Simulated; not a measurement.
# Hg4Sm2, r2SCAN +U: a self-consistent calculation at fixed positions

Program: an electronic-structure code (development build), plane waves with its own PAW datasets. The cell is a known structure type with other elements put in, at an estimated volume. It was generated, and needn't be a real material.

## Input

Lengths are in Å, energies in eV and positions fractional. Keys for the starting density, mixing and convergence are left out.

```yaml
crystal:
  lattice:
    - [-2.46051246, 3.83838039, 4.22486125]
    - [4.92102594, 0.0, 0.0]
    - [2.46051246, 3.83838039, -4.22486125]
  atoms:
    - { symbol: Hg, position: [0.215, 0.16, 0.895] }
    - { symbol: Hg, position: [0.605, 0.16, 0.285] }
    - { symbol: Hg, position: [0.785, 0.84, 0.105] }
    - { symbol: Hg, position: [0.395, 0.84, 0.715] }
    - { symbol: Sm, position: [0.8, 0.55, 0.7], spin: 5.0 }
    - { symbol: Sm, position: [0.2, 0.45, 0.3], spin: 5.0 }
kpoints:
  mp_grid: { grid: [3, 4, 3], shift: [0.0, 0.0, 0.0] }
magnetization:
  spin_polarized: true
scf:
  occupations: { method: fermi_dirac }
hamiltonian:
  pseudopotentials: { kind: paw }
  xc: r2scan
  hubbard:
    projectors: atomic
    sites: [{ species: Sm, l: f, u: 7.98, j: 0.6 }]
basis:
  ecutwfc: 500
```

## Result

- Free energy: -71830.1813 eV per cell, -11971.6969 eV per atom (its zero depends on the PAW datasets)
- Energy extrapolated to zero smearing: -71830.1230 eV per cell
- Valence electrons: 112
- k-points at the start of the run: 14
- Spin: collinear
- Total spin moment of the cell: about 12.5 μB

Electrons near each atom are the smooth valence density's integral over a sphere (radii in Å: Hg 1.40, Sm 1.40). The spheres may overlap, only waves up to 11 Å⁻¹ are summed, and the values aren't ionic charges. The spin moments are the program's own, from other spheres that don't overlap.

| Atom | Electrons | Spin moment, μB |
|---|---|---|
| Hg 1 | 18.69 | 0.00 |
| Hg 2 | 18.69 | 0.00 |
| Hg 3 | 18.69 | 0.00 |
| Hg 4 | 18.69 | 0.00 |
| Sm 5 | 13.79 | 6.00 |
| Sm 6 | 13.79 | 6.00 |

Long-wave Fourier components of the smooth valence density, as the integral over the cell of the density times exp(-iG·r), in electrons:

| h k l | d, Å | Re | Im |
|---|---|---|---|
| 0 0 1 | 5.682 | 11.8 | 0.00 |
| 1 0 0 | 5.682 | -11.8 | 0.00 |
| 1 -1 -1 | 4.252 | 11.8 | 0.00 |
| 0 1 0 | 4.252 | 11.9 | 0.00 |
| 1 0 -1 | 4.225 | -8.15 | 0.00 |
| 1 0 1 | 3.838 | 24.4 | 0.00 |
| 1 -1 -2 | 2.958 | 25.4 | 0.00 |
| 2 -1 -1 | 2.958 | -25.4 | 0.00 |
| 0 1 -1 | 2.958 | 25.4 | 0.00 |
| 1 1 0 | 2.958 | -25.4 | 0.00 |
| 0 1 2 | 2.849 | 35.8 | 0.00 |
| 1 1 1 | 2.849 | 35.8 | 0.00 |
| 2 -1 0 | 2.849 | 35.8 | 0.00 |
| 1 -1 1 | 2.849 | 35.8 | 0.00 |

This state isn't known to be the ground state. An open f shell has many self-consistent states, and a run often ends in a higher one.
